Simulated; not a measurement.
# Eu2Ge2Se8Cd2, PBE: a self-consistent calculation at fixed positions

Program: an electronic-structure code (development build), plane waves with its own PAW datasets. The cell matches entry 7701945 of the Crystallography Open Database, at 1.012 times its volume per atom.

## Input

Lengths are in Å, energies in eV and positions fractional. Keys for the starting density, mixing and convergence are left out.

```yaml
crystal:
  lattice:
    - [-10.793983, 0.0, 0.0]
    - [0.0, -5.334251, 3.349874]
    - [0.0, 5.334251, 3.349874]
  atoms:
    - { symbol: Eu, position: [0.5, 0.64195, 0.64195] }
    - { symbol: Eu, position: [0.0, 0.64195, 0.64195] }
    - { symbol: Ge, position: [0.25, 0.93498, 0.37542] }
    - { symbol: Ge, position: [0.75, 0.37542, 0.93498] }
    - { symbol: Se, position: [0.25, 0.33542, 0.46238] }
    - { symbol: Se, position: [0.75, 0.46238, 0.33542] }
    - { symbol: Se, position: [0.42509, 0.71081, 0.17155] }
    - { symbol: Se, position: [0.57491, 0.17155, 0.71081] }
    - { symbol: Se, position: [0.07491, 0.71081, 0.17155] }
    - { symbol: Se, position: [0.92509, 0.17155, 0.71081] }
    - { symbol: Se, position: [0.75, 0.75185, 0.92877] }
    - { symbol: Se, position: [0.25, 0.92877, 0.75185] }
    - { symbol: Cd, position: [0.25, 0.3709, 0.03446] }
    - { symbol: Cd, position: [0.75, 0.03446, 0.3709] }
kpoints:
  mp_grid: { grid: [2, 3, 3], shift: [0.5, 0.0, 0.0] }
magnetization:
  spin_polarized: false
scf:
  occupations: { method: fermi_dirac }
  lower_state_search: "off"
hamiltonian:
  pseudopotentials: { kind: paw }
  xc: pbe
basis:
  ecutwfc: 420
```

## Result

- Free energy: -86382.7878 eV per cell, -6170.1991 eV per atom (its zero depends on the PAW datasets)
- Energy extrapolated to zero smearing: -86381.8407 eV per cell
- Valence electrons: 230
- k-points at the start of the run: 4
- Spin: not polarised

Electrons near each atom are the smooth valence density's integral over a sphere (radii in Å: Eu 1.40, Ge 1.40, Se 1.40, Cd 1.40). The spheres may overlap, only waves up to 11 Å⁻¹ are summed, and the values aren't ionic charges.

| Atom | Electrons |
|---|---|
| Eu 1 | 14.67 |
| Eu 2 | 14.67 |
| Ge 3 | 13.14 |
| Ge 4 | 13.14 |
| Se 5 | 15.04 |
| Se 6 | 15.04 |
| Se 7 | 15.03 |
| Se 8 | 15.03 |
| Se 9 | 15.03 |
| Se 10 | 15.03 |
| Se 11 | 15.09 |
| Se 12 | 15.09 |
| Cd 13 | 18.72 |
| Cd 14 | 18.72 |

Long-wave Fourier components of the smooth valence density, as its integral over the cell times exp(-iG·r), in electrons:

| h k l | d, Å | Re | Im |
|---|---|---|---|
| 0 0 1 | 5.674 | -11.5 | 8.75 |
| 0 1 0 | 5.674 | -11.5 | 8.75 |
| 2 0 0 | 5.397 | -54.6 | 0.00 |
| 0 1 -1 | 5.334 | -35.5 | 0.00 |
| 1 0 1 | 5.022 | -11.1 | 0.58 |
| 1 0 -1 | 5.022 | 11.1 | 0.58 |
| 1 1 0 | 5.022 | 11.1 | -0.58 |
| 1 -1 0 | 5.022 | -11.1 | -0.58 |
| 1 1 -1 | 4.782 | -19.0 | 0.00 |
| 1 -1 1 | 4.782 | 19.0 | 0.00 |
| 2 0 1 | 3.910 | -10.8 | 33.2 |
| 2 0 -1 | 3.910 | -10.8 | -33.2 |
| 2 1 0 | 3.910 | -10.8 | 33.2 |
| 2 -1 0 | 3.910 | -10.8 | -33.2 |

This state isn't known to be the ground state.
